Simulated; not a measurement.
# Rh3CaB2TmCd2, LDA: a self-consistent calculation at fixed positions

Program: an electronic-structure code (development build), plane waves with its own PAW datasets. The cell is a stack of two films. It was generated, and needn't be a real material.

## Input

Lengths are in Å, energies in eV and positions fractional. Keys for the starting density, mixing and convergence are left out.

```yaml
crystal:
  lattice:
    - [5.189915, 0.00438, -0.006318]
    - [-0.002659, -3.218842, -0.02302]
    - [-0.011932, 0.071621, 9.942628]
  atoms:
    - { symbol: Rh, position: [0.878001, 0.736451, 0.304851] }
    - { symbol: Rh, position: [0.14693, 0.811486, 0.023236] }
    - { symbol: Rh, position: [0.620321, 0.740693, 0.046727] }
    - { symbol: Ca, position: [0.384155, 0.265417, 0.278923] }
    - { symbol: B, position: [0.862144, 0.288756, 0.137951] }
    - { symbol: B, position: [0.858218, 0.313965, 0.420482] }
    - { symbol: Tm, position: [0.760142, 0.908169, 0.581728] }
    - { symbol: Cd, position: [0.29773, 0.322957, 0.732913] }
    - { symbol: Cd, position: [0.832163, 0.477923, 0.85481] }
kpoints:
  mp_grid: { grid: [4, 6, 2], shift: [0.0, 0.5, 0.0] }
magnetization:
  spin_polarized: false
scf:
  occupations: { method: cold, width: 0.0906 }
  lower_state_search: "off"
hamiltonian:
  pseudopotentials: { kind: paw }
  xc: lda
basis:
  ecutwfc: 420
```

## Result

- Free energy: -49824.4405 eV per cell, -5536.0489 eV per atom (its zero depends on the PAW datasets)
- Energy extrapolated to zero smearing: -49824.4602 eV per cell
- Valence electrons: 130
- k-points at the start of the run: 24
- Spin: not polarised

Electrons near each atom are the smooth valence density's integral over a sphere (radii in Å: Rh 1.40, Ca 1.40, B 1.15, Tm 1.40, Cd 1.40). The spheres may overlap, only waves up to 11 Å⁻¹ are summed, and the values aren't ionic charges.

| Atom | Electrons |
|---|---|
| Rh 1 | 16.77 |
| Rh 2 | 16.18 |
| Rh 3 | 16.48 |
| Ca 4 | 8.55 |
| B 5 | 2.70 |
| B 6 | 3.36 |
| Tm 7 | 21.17 |
| Cd 8 | 18.73 |
| Cd 9 | 19.08 |

Long-wave Fourier components of the smooth valence density, as its integral over the cell times exp(-iG·r), in electrons:

| h k l | d, Å | Re | Im |
|---|---|---|---|
| 0 0 1 | 9.942 | 14.3 | 10.0 |
| 1 0 0 | 5.190 | 10.4 | 25.0 |
| 0 0 2 | 4.971 | -2.61 | -4.33 |
| 1 0 -1 | 4.605 | -2.00 | -9.04 |
| 1 0 1 | 4.596 | 2.68 | -12.4 |
| 1 0 -2 | 3.594 | 3.84 | 1.58 |
| 1 0 2 | 3.586 | -1.90 | 29.1 |
| 0 0 3 | 3.314 | 20.2 | 3.51 |
| 0 1 0 | 3.219 | -5.50 | 18.6 |
| 0 1 -1 | 3.075 | -32.2 | 19.3 |
| 0 1 1 | 3.049 | 1.89 | 2.03 |
| 1 0 -3 | 2.796 | 25.4 | -23.2 |
| 1 0 3 | 2.790 | -30.8 | -4.86 |
| 1 -1 0 | 2.737 | 23.7 | -8.18 |

This state isn't known to be the ground state.
